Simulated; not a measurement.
# Cl2B6Zn4, RPBE: a self-consistent calculation at fixed positions

Program: an electronic-structure code (development build), plane waves with its own PAW datasets. The cell is a slab in vacuum. It was generated, and needn't be a real material.

## Input

Lengths are in Å, energies in eV and positions fractional. Keys for the starting density, mixing and convergence are left out.

```yaml
crystal:
  lattice:
    - [3.388985, 0.0, 0.0]
    - [-0.71336, 13.601823, 0.0]
    - [0.0, 0.0, 18.97627579]
  atoms:
    - { symbol: Cl, position: [0.237445, 0.505453, 0.50541061] }
    - { symbol: Cl, position: [0.224956, 0.000899, 0.48962686] }
    - { symbol: B, position: [0.974039, 0.2515, 0.47054486] }
    - { symbol: B, position: [0.989349, 0.750744, 0.52735332] }
    - { symbol: B, position: [0.279081, 0.2552, 0.55186045] }
    - { symbol: B, position: [0.453303, 0.752239, 0.5317094] }
    - { symbol: B, position: [0.494145, 0.253952, 0.47600695] }
    - { symbol: B, position: [0.25398, 0.741719, 0.44890835] }
    - { symbol: Zn, position: [0.714872, 0.373757, 0.55207228] }
    - { symbol: Zn, position: [0.763514, 0.869691, 0.45300442] }
    - { symbol: Zn, position: [0.741408, 0.130844, 0.54962269] }
    - { symbol: Zn, position: [0.747656, 0.624381, 0.44792772] }
kpoints:
  mp_grid: { grid: [5, 2, 1], shift: [0.0, 0.0, 0.0] }
magnetization:
  spin_polarized: false
scf:
  occupations: { method: fermi_dirac }
  lower_state_search: "off"
hamiltonian:
  pseudopotentials: { kind: paw }
  xc: rpbe
efield:
  axis: 3
  dipole_correction: true
basis:
  ecutwfc: 420
```

## Result

- Free energy: -16398.8101 eV per cell, -1366.5675 eV per atom (its zero depends on the PAW datasets)
- Energy extrapolated to zero smearing: -16398.6560 eV per cell
- Valence electrons: 80
- k-points at the start of the run: 6
- Spin: not polarised

Electrons near each atom are the smooth valence density's integral over a sphere (radii in Å: Cl 1.28, B 1.15, Zn 1.40). The spheres may overlap, only waves up to 11 Å⁻¹ are summed, and the values aren't ionic charges.

| Atom | Electrons |
|---|---|
| Cl 1 | 6.22 |
| Cl 2 | 6.21 |
| B 3 | 2.99 |
| B 4 | 3.15 |
| B 5 | 2.95 |
| B 6 | 3.11 |
| B 7 | 3.27 |
| B 8 | 2.90 |
| Zn 9 | 11.14 |
| Zn 10 | 11.10 |
| Zn 11 | 11.04 |
| Zn 12 | 11.07 |

Long-wave Fourier components of the smooth valence density, as its integral over the cell times exp(-iG·r), in electrons:

| h k l | d, Å | Re | Im |
|---|---|---|---|
| 0 0 1 | 18.976 | -75.9 | 0.09 |
| 0 1 0 | 13.602 | -0.84 | 0.08 |
| 0 1 1 | 11.055 | 10.8 | -0.58 |
| 0 1 -1 | 11.055 | -9.40 | 0.36 |
| 0 0 2 | 9.488 | 64.7 | -0.12 |
| 0 1 2 | 7.782 | -18.7 | 1.11 |
| 0 1 -2 | 7.782 | 18.2 | -0.74 |
| 0 2 0 | 6.801 | -5.22 | -0.34 |
| 0 2 1 | 6.402 | 3.89 | -0.14 |
| 0 2 -1 | 6.402 | 5.21 | 0.69 |
| 0 0 3 | 6.325 | -48.6 | 0.04 |
| 0 1 3 | 5.736 | 23.5 | -1.62 |
| 0 1 -3 | 5.736 | -24.2 | 1.07 |
| 0 2 2 | 5.528 | -1.64 | 0.68 |

This state isn't known to be the ground state.
